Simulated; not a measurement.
# Zr4Br4, r2SCAN: a self-consistent calculation at fixed positions

Program: an electronic-structure code (development build), plane waves with its own PAW datasets. The cell is disordered. It was generated, and needn't be a real material.

## Input

Lengths are in Å, energies in eV and positions fractional. Keys for the starting density, mixing and convergence are left out.

```yaml
crystal:
  lattice:
    - [5.675062, -0.976637, 0.168436]
    - [0.24937, 7.475649, -0.639209]
    - [-0.273413, 1.914943, 4.887396]
  atoms:
    - { symbol: Zr, position: [0.073078, 0.427369, 0.844535] }
    - { symbol: Zr, position: [0.952027, 0.795015, 0.342783] }
    - { symbol: Zr, position: [0.521599, 0.183515, 0.901528] }
    - { symbol: Zr, position: [0.406519, 0.573832, 0.317799] }
    - { symbol: Br, position: [0.833743, 0.389429, 0.335555] }
    - { symbol: Br, position: [0.641055, 0.036881, 0.472465] }
    - { symbol: Br, position: [0.701864, 0.72557, 0.845833] }
    - { symbol: Br, position: [0.027239, 0.027596, 0.785229] }
kpoints:
  mp_grid: { grid: [3, 3, 4], shift: [0.0, 0.5, 0.0] }
magnetization:
  spin_polarized: false
scf:
  occupations: { method: methfessel_paxton, width: 0.177 }
  lower_state_search: "off"
hamiltonian:
  pseudopotentials: { kind: paw }
  xc: r2scan
basis:
  ecutwfc: 500
```

## Result

- Free energy: -27948.4995 eV per cell, -3493.5624 eV per atom (its zero depends on the PAW datasets)
- Energy extrapolated to zero smearing: -27948.5006 eV per cell
- Valence electrons: 76
- k-points at the start of the run: 19
- Spin: not polarised

Electrons near each atom are the smooth valence density's integral over a sphere (radii in Å: Zr 1.40, Br 1.40). The spheres may overlap, only waves up to 11 Å⁻¹ are summed, and the values aren't ionic charges.

| Atom | Electrons |
|---|---|
| Zr 1 | 9.82 |
| Zr 2 | 9.83 |
| Zr 3 | 9.73 |
| Zr 4 | 9.75 |
| Br 5 | 6.20 |
| Br 6 | 6.32 |
| Br 7 | 6.23 |
| Br 8 | 6.22 |

Long-wave Fourier components of the smooth valence density, as its integral over the cell times exp(-iG·r), in electrons:

| h k l | d, Å | Re | Im |
|---|---|---|---|
| 0 1 0 | 7.151 | -5.44 | 0.26 |
| 1 0 0 | 5.698 | 3.26 | 7.59 |
| 0 0 1 | 5.037 | 0.02 | 0.94 |
| 0 1 1 | 4.779 | 10.5 | -2.54 |
| 1 -1 0 | 4.742 | 0.51 | 1.91 |
| 1 1 0 | 4.217 | -3.51 | 12.9 |
| 1 -1 -1 | 3.914 | 0.87 | -0.97 |
| 1 0 -1 | 3.870 | -3.21 | -6.03 |
| 1 0 1 | 3.685 | -0.57 | -0.78 |
| 0 1 -1 | 3.672 | -11.9 | -13.7 |
| 0 2 0 | 3.575 | 1.57 | -1.85 |
| 1 1 1 | 3.453 | -5.00 | -13.4 |
| 0 2 1 | 3.385 | -3.35 | -0.35 |
| 1 -2 0 | 3.206 | 3.41 | -24.6 |

This state isn't known to be the ground state.
